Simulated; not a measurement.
# CeCl2, a composed functional: a self-consistent calculation at fixed positions

Program: an electronic-structure code (development build), plane waves with its own PAW datasets. The system is an isolated atom, molecule or cluster in a periodic box.

## Input

Lengths are in Å, energies in eV and positions fractional. Keys for the starting density, mixing and convergence are left out.

```yaml
crystal:
  lattice:
    - [12.477813, 0.0, 0.0]
    - [0.0, 15.394865, 0.0]
    - [0.0, 0.0, 14.513886]
  atoms:
    - { symbol: Ce, position: [0.456448684, 0.444766464, 0.596843613], spin: 1 }
    - { symbol: Cl, position: [0.543551316, 0.630040181, 0.607583973] }
    - { symbol: Cl, position: [0.468611279, 0.369959819, 0.392416027] }
kpoints:
  mp_grid: { grid: [1, 1, 1], shift: [0.0, 0.0, 0.0] }
magnetization:
  spin_polarized: true
scf:
  occupations: { method: gaussian, width: 0.0426 }
hamiltonian:
  pseudopotentials: { kind: paw }
  xc: { exchange: { pbe: 0.27, b88: 0.73 }, correlation: pbe }
basis:
  ecutwfc: 420
```

## Result

- Free energy: -8760.1897 eV per cell, -2920.0632 eV per atom (its zero depends on the PAW datasets)
- Energy extrapolated to zero smearing: -8760.1897 eV per cell
- Valence electrons: 26
- k-points at the start of the run: 1
- Spin: collinear
- Total spin moment of the cell: about 2.0 μB

Electrons near each atom are the smooth valence density's integral over a sphere (radii in Å: Ce 1.40, Cl 1.28). The spheres may overlap, only waves up to 11 Å⁻¹ are summed, and the values aren't ionic charges. The spin moments are the program's own, from other spheres that don't overlap.

| Atom | Electrons | Spin moment, μB |
|---|---|---|
| Ce 1 | 9.28 | 1.65 |
| Cl 2 | 6.12 | -0.02 |
| Cl 3 | 6.11 | -0.02 |

Long-wave Fourier components of the smooth valence density, as its integral over the cell times exp(-iG·r), in electrons:

| h k l | d, Å | Re | Im |
|---|---|---|---|
| 0 1 0 | 15.395 | -20.0 | -3.60 |
| 0 0 1 | 14.514 | -20.0 | 5.99 |
| 1 0 0 | 12.478 | -23.9 | -2.26 |
| 0 1 1 | 10.561 | 10.9 | -2.57 |
| 0 1 -1 | 10.561 | 19.9 | 8.36 |
| 1 1 0 | 9.694 | 15.1 | 5.55 |
| 1 -1 0 | 9.694 | 21.6 | -1.19 |
| 1 0 1 | 9.462 | 17.9 | -3.57 |
| 1 0 -1 | 9.462 | 19.0 | 7.24 |
| 1 1 1 | 8.061 | -7.55 | -0.21 |
| 1 1 -1 | 8.061 | -15.8 | -8.72 |
| 1 -1 1 | 8.061 | -20.9 | 6.59 |
| 1 -1 -1 | 8.061 | -12.5 | -4.69 |
| 0 2 0 | 7.697 | 6.55 | 6.06 |

This state isn't known to be the ground state.
